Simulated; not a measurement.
# KCl, BLYP: a self-consistent calculation at fixed positions

Program: an electronic-structure code (development build), plane waves with its own PAW datasets. The cell is a known structure type with other elements put in, then strained and with its atoms displaced. It was generated, and needn't be a real material.

## Input

Lengths are in Å, energies in eV and positions fractional. Keys for the starting density, mixing and convergence are left out.

```yaml
crystal:
  lattice:
    - [-0.021094, 2.864598, 2.845486]
    - [2.850335, -0.129634, 2.954026]
    - [2.760252, 2.883055, -0.03955]
  atoms:
    - { symbol: K, position: [0.002701, 0.998567, 0.984531] }
    - { symbol: Cl, position: [0.518727, 0.525974, 0.498724] }
kpoints:
  mp_grid: { grid: [6, 5, 5], shift: [0.0, 0.0, 0.5] }
magnetization:
  spin_polarized: false
scf:
  occupations: { method: gaussian, width: 0.013 }
  lower_state_search: "off"
hamiltonian:
  pseudopotentials: { kind: paw }
  xc: blyp
basis:
  ecutwfc: 420
```

## Result

- Free energy: -2631.6117 eV per cell, -1315.8059 eV per atom (its zero depends on the PAW datasets)
- Energy extrapolated to zero smearing: -2631.6117 eV per cell
- Valence electrons: 16
- k-points at the start of the run: 76
- Spin: not polarised

Electrons near each atom are the smooth valence density's integral over a sphere (radii in Å: K 1.40, Cl 1.28). The spheres may overlap, only waves up to 11 Å⁻¹ are summed, and the values aren't ionic charges.

| Atom | Electrons |
|---|---|
| K 1 | 7.96 |
| Cl 2 | 6.32 |

Long-wave Fourier components of the smooth valence density, as its integral over the cell times exp(-iG·r), in electrons:

| h k l | d, Å | Re | Im |
|---|---|---|---|
| 0 1 0 | 3.462 | 1.45 | 0.75 |
| 0 0 1 | 3.319 | 1.40 | 0.50 |
| 1 0 0 | 3.297 | 1.46 | 0.39 |
| 1 1 1 | 3.265 | 1.57 | 1.57 |
| 1 0 1 | 2.934 | 8.44 | 0.01 |
| 1 1 0 | 2.916 | 8.27 | -1.01 |
| 0 1 1 | 2.814 | 7.98 | -0.01 |
| 0 1 -1 | 2.122 | 4.94 | -0.58 |
| 1 -1 0 | 2.070 | 4.70 | 0.00 |
| 1 2 1 | 2.048 | 4.43 | -0.34 |
| 2 1 1 | 2.019 | 4.32 | -0.34 |
| 1 0 -1 | 2.002 | 4.32 | -0.51 |
| 1 1 2 | 1.994 | 4.20 | 0.17 |
| 1 -1 1 | 1.810 | 1.48 | 0.13 |

This state isn't known to be the ground state.
